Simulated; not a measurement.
# Pd2Be4, PBE: a self-consistent calculation at fixed positions

Program: an electronic-structure code (development build), plane waves with its own PAW datasets. The cell is a known structure type with other elements put in, at an estimated volume. It was generated, and needn't be a real material.

## Input

Lengths are in Å, energies in eV and positions fractional. Keys for the starting density, mixing and convergence are left out.

```yaml
crystal:
  lattice:
    - [-2.51584, 2.51584, 2.141671]
    - [2.51584, -2.51584, 2.141671]
    - [2.51584, 2.51584, -2.141671]
  atoms:
    - { symbol: Pd, position: [0.25, 0.25, 0.0] }
    - { symbol: Pd, position: [0.75, 0.75, 0.0] }
    - { symbol: Be, position: [0.6636, 0.1636, 0.8272] }
    - { symbol: Be, position: [0.1636, 0.3364, 0.5] }
    - { symbol: Be, position: [0.3364, 0.8364, 0.1728] }
    - { symbol: Be, position: [0.8364, 0.6636, 0.5] }
kpoints:
  mp_grid: { grid: [6, 6, 5], shift: [0.5, 0.5, 0.5] }
magnetization:
  spin_polarized: false
scf:
  occupations: { method: fermi_dirac }
  lower_state_search: "off"
hamiltonian:
  pseudopotentials: { kind: paw }
  xc: pbe
basis:
  ecutwfc: 420
```

## Result

- Free energy: -14311.3006 eV per cell, -2385.2168 eV per atom (its zero depends on the PAW datasets)
- Energy extrapolated to zero smearing: -14311.2802 eV per cell
- Valence electrons: 44
- k-points at the start of the run: 54
- Spin: not polarised

Electrons near each atom are the smooth valence density's integral over a sphere (radii in Å: Pd 1.40, Be 1.31). The spheres may overlap, only waves up to 11 Å⁻¹ are summed, and the values aren't ionic charges.

| Atom | Electrons |
|---|---|
| Pd 1 | 18.93 |
| Pd 2 | 18.93 |
| Be 3 | 2.79 |
| Be 4 | 2.79 |
| Be 5 | 2.79 |
| Be 6 | 2.79 |

Long-wave Fourier components of the smooth valence density, as its integral over the cell times exp(-iG·r), in electrons:

| h k l | d, Å | Re | Im |
|---|---|---|---|
| 0 0 1 | 3.558 | 25.3 | 0.00 |
| 1 -1 0 | 3.558 | 25.3 | 0.00 |
| 1 -1 1 | 2.516 | 19.0 | 0.00 |
| 1 -1 -1 | 2.516 | 19.0 | 0.00 |
| 1 1 -1 | 2.142 | -15.7 | 0.00 |
| 0 1 1 | 1.992 | 0.15 | 0.00 |
| 0 1 -2 | 1.992 | -0.15 | 0.00 |
| 1 0 1 | 1.992 | -0.15 | 0.00 |
| 1 0 -2 | 1.992 | 0.15 | 0.00 |
| 1 -2 0 | 1.992 | -0.14 | 0.00 |
| 1 -2 1 | 1.992 | 0.14 | 0.00 |
| 2 -1 0 | 1.992 | 0.14 | 0.00 |
| 2 -1 -1 | 1.992 | -0.14 | 0.00 |
| 0 2 -1 | 1.835 | -12.7 | 0.00 |

This state isn't known to be the ground state.
